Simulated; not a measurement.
# CuF2, HSE06: a self-consistent calculation at fixed positions

Program: an electronic-structure code (development build), plane waves with its own PAW datasets. The cell is a known structure type with other elements put in, at an estimated volume. It was generated, and needn't be a real material.

## Input

Lengths are in Å, energies in eV and positions fractional. Keys for the starting density, mixing and convergence are left out.

```yaml
crystal:
  lattice:
    - [0.0, 2.45419496, 2.45419496]
    - [2.45419496, 0.0, 2.45419496]
    - [2.45419496, 2.45419496, 0.0]
  atoms:
    - { symbol: Cu, position: [0.0, 0.0, 0.0], spin: 1.0 }
    - { symbol: F, position: [0.25, 0.25, 0.25] }
    - { symbol: F, position: [0.75, 0.75, 0.75] }
kpoints:
  mp_grid: { grid: [6, 6, 6], shift: [0, 0, 0] }
magnetization:
  spin_polarized: true
scf:
  occupations: { method: fermi_dirac, width: 0.0453 }
hamiltonian:
  pseudopotentials: { kind: paw }
  xc: hse06
basis:
  ecutwfc: 420
```

## Result

- Free energy: -8239.2165 eV per cell, -2746.4055 eV per atom (its zero depends on the PAW datasets)
- Energy extrapolated to zero smearing: -8239.2165 eV per cell
- Valence electrons: 33
- k-points at the start of the run: 16
- Spin: collinear
- Total spin moment of the cell: about 1.0 μB

Electrons near each atom are the smooth valence density's integral over a sphere (radii in Å: Cu 1.40, F 0.96). The spheres may overlap, only waves up to 11 Å⁻¹ are summed, and the values aren't ionic charges. The spin moments are the program's own, from other spheres that don't overlap.

| Atom | Electrons | Spin moment, μB |
|---|---|---|
| Cu 1 | 18.24 | 0.88 |
| F 2 | 6.80 | 0.06 |
| F 3 | 6.80 | 0.06 |

Long-wave Fourier components of the smooth valence density, as the integral over the cell of the density times exp(-iG·r), in electrons:

| h k l | d, Å | Re | Im |
|---|---|---|---|
| 0 0 1 | 2.834 | 14.0 | 0.00 |
| 0 1 0 | 2.834 | 14.0 | 0.00 |
| 1 0 0 | 2.834 | 14.1 | 0.00 |
| 1 1 1 | 2.834 | 14.0 | 0.00 |
| 0 1 1 | 2.454 | 3.30 | 0.00 |
| 1 0 1 | 2.454 | 3.30 | 0.00 |
| 1 1 0 | 2.454 | 3.30 | 0.00 |
| 0 1 -1 | 1.735 | 16.7 | 0.00 |
| 1 0 -1 | 1.735 | 16.9 | 0.00 |
| 1 1 2 | 1.735 | 16.7 | 0.00 |
| 1 2 1 | 1.735 | 16.7 | 0.00 |
| 1 -1 0 | 1.735 | 16.9 | 0.00 |
| 2 1 1 | 1.735 | 16.9 | 0.00 |
| 0 1 2 | 1.480 | 8.53 | 0.00 |

This state isn't known to be the ground state.
